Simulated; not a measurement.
# AsO2N2H4, a composed functional: a self-consistent calculation at fixed positions

Program: an electronic-structure code (development build), plane waves with its own PAW datasets. The cell is a known structure type with other elements put in, at an estimated volume. It was generated, and needn't be a real material.

## Input

Lengths are in Å, energies in eV and positions fractional. Keys for the starting density, mixing and convergence are left out.

```yaml
crystal:
  lattice:
    - [0.0, 3.124913, 0.0]
    - [5.142777, -1.562457, 0.0]
    - [1.313131, 0.0, -4.667564]
  atoms:
    - { symbol: As, position: [0.0, 0.0, 0.0] }
    - { symbol: O, position: [0.8812, 0.7624, 0.7537] }
    - { symbol: O, position: [0.1188, 0.2376, 0.2463] }
    - { symbol: "N", position: [0.6067, 0.2134, 0.7706] }
    - { symbol: "N", position: [0.3933, 0.7866, 0.2294] }
    - { symbol: H, position: [0.61, 0.22, 0.566] }
    - { symbol: H, position: [0.39, 0.78, 0.434] }
    - { symbol: H, position: [0.701, 0.402, 0.7762] }
    - { symbol: H, position: [0.299, 0.598, 0.2238] }
kpoints:
  mp_grid: { grid: [6, 4, 4], shift: [0.5, 0.0, 0.5] }
magnetization:
  spin_polarized: false
scf:
  occupations: { method: gaussian, width: 0.0258 }
  lower_state_search: "off"
hamiltonian:
  pseudopotentials: { kind: paw }
  xc: { exchange: rpw86, correlation: vwn5 }
basis:
  ecutwfc: 420
```

## Result

- Free energy: -6941.0294 eV per cell, -771.2255 eV per atom (its zero depends on the PAW datasets)
- Energy extrapolated to zero smearing: -6941.0287 eV per cell
- Valence electrons: 41
- k-points at the start of the run: 48
- Spin: not polarised

Electrons near each atom are the smooth valence density's integral over a sphere (radii in Å: As 1.40, O 0.95, N 1.02, H 0.66). The spheres may overlap, only waves up to 11 Å⁻¹ are summed, and the values aren't ionic charges.

| Atom | Electrons |
|---|---|
| As 1 | 14.69 |
| O 2 | 5.51 |
| O 3 | 5.51 |
| N 4 | 5.42 |
| N 5 | 5.42 |
| H 6 | 1.03 |
| H 7 | 1.03 |
| H 8 | 1.05 |
| H 9 | 1.05 |

Long-wave Fourier components of the smooth valence density, as its integral over the cell times exp(-iG·r), in electrons:

| h k l | d, Å | Re | Im |
|---|---|---|---|
| 0 1 0 | 4.951 | 14.3 | 0.00 |
| 0 0 1 | 4.668 | 12.4 | 0.00 |
| 0 1 1 | 3.976 | 10.0 | 0.00 |
| 0 1 -1 | 3.013 | 10.8 | 0.00 |
| 1 0 0 | 2.980 | 9.72 | 0.00 |
| 1 -1 0 | 2.980 | 9.72 | 0.00 |
| 1 -1 -1 | 2.610 | -1.32 | 0.00 |
| 1 0 1 | 2.610 | -1.32 | 0.00 |
| 0 2 1 | 2.483 | 9.35 | 0.00 |
| 0 2 0 | 2.475 | -4.74 | 0.00 |
| 1 0 -1 | 2.424 | 18.4 | 0.00 |
| 1 -1 1 | 2.424 | 18.4 | 0.00 |
| 0 1 2 | 2.373 | 7.96 | 0.00 |
| 0 0 2 | 2.334 | -4.45 | 0.00 |

This state isn't known to be the ground state.
